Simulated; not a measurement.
# Pd4La4Sn4, r2SCAN: a self-consistent calculation at fixed positions

Program: an electronic-structure code (development build), plane waves with its own PAW datasets. The cell is a known structure type with other elements put in, at an estimated volume. It was generated, and needn't be a real material.

## Input

Lengths are in Å, energies in eV and positions fractional. Keys for the starting density, mixing and convergence are left out.

```yaml
crystal:
  lattice:
    - [7.427673, 0.0, 0.0]
    - [0.0, 4.579288, 0.0]
    - [0.0, 0.0, 7.909331]
  atoms:
    - { symbol: Pd, position: [0.7073, 0.25, 0.5897] }
    - { symbol: Pd, position: [0.7927, 0.75, 0.0897] }
    - { symbol: Pd, position: [0.2073, 0.25, 0.9103] }
    - { symbol: Pd, position: [0.2927, 0.75, 0.4103] }
    - { symbol: La, position: [0.4948, 0.25, 0.1921] }
    - { symbol: La, position: [0.0052, 0.75, 0.6921] }
    - { symbol: La, position: [0.9948, 0.25, 0.3079] }
    - { symbol: La, position: [0.5052, 0.75, 0.8079] }
    - { symbol: Sn, position: [0.8219, 0.25, 0.9212] }
    - { symbol: Sn, position: [0.6781, 0.75, 0.4212] }
    - { symbol: Sn, position: [0.3219, 0.25, 0.5788] }
    - { symbol: Sn, position: [0.1781, 0.75, 0.0788] }
kpoints:
  mp_grid: { grid: [3, 4, 3], shift: [0.5, 0.0, 0.0] }
magnetization:
  spin_polarized: false
scf:
  occupations: { method: methfessel_paxton, width: 0.0952 }
  lower_state_search: "off"
hamiltonian:
  pseudopotentials: { kind: paw }
  xc: r2scan
basis:
  ecutwfc: 500
```

## Result

- Free energy: -77167.2550 eV per cell, -6430.6046 eV per atom (its zero depends on the PAW datasets)
- Energy extrapolated to zero smearing: -77167.2563 eV per cell
- Valence electrons: 172
- k-points at the start of the run: 12
- Spin: not polarised

Electrons near each atom are the smooth valence density's integral over a sphere (radii in Å: Pd 1.40, La 1.40, Sn 1.40). The spheres may overlap, only waves up to 11 Å⁻¹ are summed, and the values aren't ionic charges.

| Atom | Electrons |
|---|---|
| Pd 1 | 17.48 |
| Pd 2 | 17.48 |
| Pd 3 | 17.48 |
| Pd 4 | 17.48 |
| La 5 | 8.25 |
| La 6 | 8.25 |
| La 7 | 8.25 |
| La 8 | 8.25 |
| Sn 9 | 12.51 |
| Sn 10 | 12.51 |
| Sn 11 | 12.51 |
| Sn 12 | 12.51 |

Long-wave Fourier components of the smooth valence density, as its integral over the cell times exp(-iG·r), in electrons:

| h k l | d, Å | Re | Im |
|---|---|---|---|
| 1 0 1 | 5.414 | 20.9 | 0.00 |
| 1 0 -1 | 5.414 | 20.9 | 0.00 |
| 0 1 1 | 3.963 | 27.0 | 0.00 |
| 0 1 -1 | 3.963 | -27.0 | 0.00 |
| 0 0 2 | 3.955 | 28.3 | 0.00 |
| 2 0 0 | 3.714 | -48.7 | 0.00 |
| 1 1 1 | 3.497 | -13.4 | 0.00 |
| 1 1 -1 | 3.497 | -13.4 | 0.00 |
| 1 -1 1 | 3.497 | 13.4 | 0.00 |
| 1 -1 -1 | 3.497 | 13.4 | 0.00 |
| 1 0 2 | 3.491 | 17.2 | 0.00 |
| 1 0 -2 | 3.491 | -17.2 | 0.00 |
| 2 0 1 | 3.362 | 1.53 | 0.00 |
| 2 0 -1 | 3.362 | -1.53 | 0.00 |

This state isn't known to be the ground state.
